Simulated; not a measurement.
# Pd2CaS2, PBEsol: a self-consistent calculation at fixed positions

Program: an electronic-structure code (development build), plane waves with its own PAW datasets. The cell is a known structure type with other elements put in, at an estimated volume. It was generated, and needn't be a real material.

## Input

Lengths are in Å, energies in eV and positions fractional. Keys for the starting density, mixing and convergence are left out.

```yaml
crystal:
  lattice:
    - [1.988547, 3.444264, 0.0]
    - [-1.988547, 3.444264, 0.0]
    - [0.0, 0.0, 6.584412]
  atoms:
    - { symbol: Pd, position: [0.3333, 0.3334, 0.37649], spin: 1, spin_axis: [-0.7569, -0.63415, -0.15794] }
    - { symbol: Pd, position: [0.6667, 0.6666, 0.62351], spin: 1, spin_axis: [0.67195, 0.43257, -0.60114] }
    - { symbol: Ca, position: [0.0, 0.0, 0.0] }
    - { symbol: S, position: [0.3333, 0.3334, 0.7463] }
    - { symbol: S, position: [0.6667, 0.6666, 0.2537] }
kpoints:
  mp_grid: { grid: [5, 5, 3], shift: [0.0, 0.0, 0.0] }
magnetization:
  noncollinear: true
  spin_orbit: false
scf:
  occupations: { method: fermi_dirac }
hamiltonian:
  pseudopotentials: { kind: paw }
  xc: pbesol
basis:
  ecutwfc: 420
```

## Result

- Free energy: -17381.1550 eV per cell, -3476.2310 eV per atom (its zero depends on the PAW datasets)
- Energy extrapolated to zero smearing: -17381.0791 eV per cell
- Valence electrons: 58
- k-points at the start of the run: 24
- Spin: spinor wavefunctions, with every site's spin moment under 0.01 μB

Electrons near each atom are the smooth valence density's integral over a sphere (radii in Å: Pd 1.40, Ca 1.40, S 1.32). The spheres may overlap, only waves up to 11 Å⁻¹ are summed, and the values aren't ionic charges.

| Atom | Electrons |
|---|---|
| Pd 1 | 17.44 |
| Pd 2 | 17.44 |
| Ca 3 | 8.53 |
| S 4 | 5.52 |
| S 5 | 5.52 |

Long-wave Fourier components of the smooth valence density, as its integral over the cell times exp(-iG·r), in electrons:

| h k l | d, Å | Re | Im |
|---|---|---|---|
| 0 0 1 | 6.584 | -15.0 | 0.00 |
| 0 1 0 | 3.444 | -9.76 | 0.00 |
| 1 1 0 | 3.444 | -9.74 | 0.00 |
| 1 0 0 | 3.444 | -9.74 | 0.00 |
| 0 0 2 | 3.292 | 0.51 | 0.00 |
| 0 1 1 | 3.052 | 4.40 | 0.00 |
| 0 1 -1 | 3.052 | 23.8 | 0.00 |
| 1 1 1 | 3.052 | 23.8 | 0.00 |
| 1 1 -1 | 3.052 | 4.39 | 0.00 |
| 1 0 1 | 3.052 | 4.39 | 0.00 |
| 1 0 -1 | 3.052 | 23.8 | 0.00 |
| 0 1 2 | 2.380 | 21.9 | 0.00 |
| 0 1 -2 | 2.380 | -10.2 | 0.00 |
| 1 1 2 | 2.380 | -10.2 | 0.00 |

This state isn't known to be the ground state.
